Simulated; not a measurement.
# F4Be2Rb, r2SCAN: a self-consistent calculation at fixed positions

Program: an electronic-structure code (development build), plane waves with its own PAW datasets. The cell is a crystal's, with a point defect. It was generated, and needn't be a real material.

## Input

Lengths are in Å, energies in eV and positions fractional. Keys for the starting density, mixing and convergence are left out.

```yaml
crystal:
  lattice:
    - [3.982401, 2.328561, 0.026337]
    - [4.021143, -2.331613, 0.056742]
    - [0.043435, 0.004937, -5.981532]
  atoms:
    - { symbol: F, position: [0.333624, 0.296013, 0.187193] }
    - { symbol: F, position: [0.590204, 0.92273, 0.464761] }
    - { symbol: Be, position: [0.693317, 0.607239, 0.584164] }
    - { symbol: F, position: [0.0267, 0.351371, 0.520183] }
    - { symbol: Be, position: [0.339158, 0.260241, 0.432656] }
    - { symbol: F, position: [0.476932, 0.482557, 0.518066] }
    - { symbol: Rb, position: [0.001449, 0.00756, 0.999597] }
kpoints:
  mp_grid: { grid: [5, 5, 3], shift: [0.0, 0.5, 0.0] }
magnetization:
  spin_polarized: false
scf:
  occupations: { method: fermi_dirac, width: 0.0897 }
  lower_state_search: "off"
hamiltonian:
  pseudopotentials: { kind: paw }
  xc: r2scan
total_charge: -1
basis:
  ecutwfc: 500
```

## Result

- Free energy: -6705.0245 eV per cell, -957.8606 eV per atom (its zero depends on the PAW datasets)
- Energy extrapolated to zero smearing: -6705.0243 eV per cell
- Valence electrons: 42
- k-points at the start of the run: 38
- Spin: not polarised

Electrons near each atom are the smooth valence density's integral over a sphere (radii in Å: F 0.96, Be 1.31, Rb 1.40). The spheres may overlap, only waves up to 11 Å⁻¹ are summed, and the values aren't ionic charges.

| Atom | Electrons |
|---|---|
| F 1 | 6.85 |
| F 2 | 6.94 |
| Be 3 | 6.40 |
| F 4 | 6.96 |
| Be 5 | 8.10 |
| F 6 | 6.93 |
| Rb 7 | 7.53 |

Long-wave Fourier components of the smooth valence density, as its integral over the cell times exp(-iG·r), in electrons:

| h k l | d, Å | Re | Im |
|---|---|---|---|
| 0 0 1 | 5.981 | -12.0 | -5.56 |
| 0 1 0 | 4.043 | -1.37 | -9.03 |
| 1 0 0 | 4.012 | -3.67 | -3.72 |
| 1 1 0 | 4.002 | -4.43 | 1.47 |
| 0 1 -1 | 3.362 | 13.3 | 1.56 |
| 1 0 1 | 3.339 | 4.34 | 0.66 |
| 0 1 1 | 3.337 | 3.95 | -0.44 |
| 1 1 -1 | 3.331 | 2.90 | -1.58 |
| 1 0 -1 | 3.325 | 13.3 | -6.91 |
| 1 1 1 | 3.321 | 12.9 | 8.55 |
| 0 0 2 | 2.991 | 16.2 | -4.06 |
| 0 1 -2 | 2.413 | 5.32 | -3.94 |
| 1 0 2 | 2.403 | -3.26 | 3.44 |
| 1 1 -2 | 2.399 | 0.50 | -4.23 |

This state isn't known to be the ground state.
